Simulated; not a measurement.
# Te4Sb2Ag2, a composed functional: a self-consistent calculation at fixed positions

Program: an electronic-structure code (development build), plane waves with its own PAW datasets. The cell is strained, with displaced atoms. It was generated, and needn't be a real material.

## Input

Lengths are in Å, energies in eV and positions fractional. Keys for the starting density, mixing and convergence are left out.

```yaml
crystal:
  lattice:
    - [4.365457, -0.044044, -6.070413]
    - [0.001012, 4.357093, 0.031859]
    - [4.397903, 0.046068, 6.093356]
  atoms:
    - { symbol: Te, position: [0.001412, 0.996377, 0.007396] }
    - { symbol: Te, position: [0.503202, 0.996588, 0.498767] }
    - { symbol: Te, position: [0.998262, 0.504144, 0.496102] }
    - { symbol: Te, position: [0.49845, 0.502308, 0.002717] }
    - { symbol: Sb, position: [0.245756, 0.008641, 0.751024] }
    - { symbol: Sb, position: [0.754881, 0.991109, 0.255856] }
    - { symbol: Ag, position: [0.247023, 0.500065, 0.251027] }
    - { symbol: Ag, position: [0.753657, 0.490453, 0.754478] }
kpoints:
  mp_grid: { grid: [3, 4, 3], shift: [0.0, 0.0, 0.5] }
magnetization:
  spin_polarized: false
scf:
  occupations: { method: fermi_dirac }
  lower_state_search: "off"
hamiltonian:
  pseudopotentials: { kind: paw }
  xc: { exchange: rpw86, correlation: none }
basis:
  ecutwfc: 420
```

## Result

- Free energy: -55875.7186 eV per cell, -6984.4648 eV per atom (its zero depends on the PAW datasets)
- Energy extrapolated to zero smearing: -55875.6464 eV per cell
- Valence electrons: 132
- k-points at the start of the run: 19
- Spin: not polarised

Electrons near each atom are the smooth valence density's integral over a sphere (radii in Å: Te 1.40, Sb 1.40, Ag 1.40). The spheres may overlap, only waves up to 11 Å⁻¹ are summed, and the values aren't ionic charges.

| Atom | Electrons |
|---|---|
| Te 1 | 14.08 |
| Te 2 | 14.07 |
| Te 3 | 14.10 |
| Te 4 | 14.08 |
| Sb 5 | 12.97 |
| Sb 6 | 13.00 |
| Ag 7 | 17.93 |
| Ag 8 | 17.91 |

Long-wave Fourier components of the smooth valence density, as the integral over the cell of the density times exp(-iG·r), in electrons:

| h k l | d, Å | Re | Im |
|---|---|---|---|
| 0 0 1 | 7.128 | -0.03 | -1.36 |
| 1 0 0 | 7.092 | 1.47 | 0.17 |
| 1 0 -1 | 6.081 | 8.60 | -0.03 |
| 1 0 1 | 4.382 | -8.42 | -1.09 |
| 0 1 0 | 4.357 | -8.39 | 0.12 |
| 0 1 1 | 3.732 | 1.38 | -0.26 |
| 1 -1 0 | 3.726 | 0.25 | 0.02 |
| 0 1 -1 | 3.703 | -2.64 | -0.06 |
| 1 1 0 | 3.699 | -0.27 | 0.26 |
| 1 0 -2 | 3.687 | 0.03 | 0.42 |
| 2 0 -1 | 3.672 | 0.02 | 1.26 |
| 1 -1 -1 | 3.567 | -5.18 | 0.24 |
| 0 0 2 | 3.564 | -5.26 | 1.17 |
| 2 0 0 | 3.546 | -5.19 | 0.02 |

This state isn't known to be the ground state.
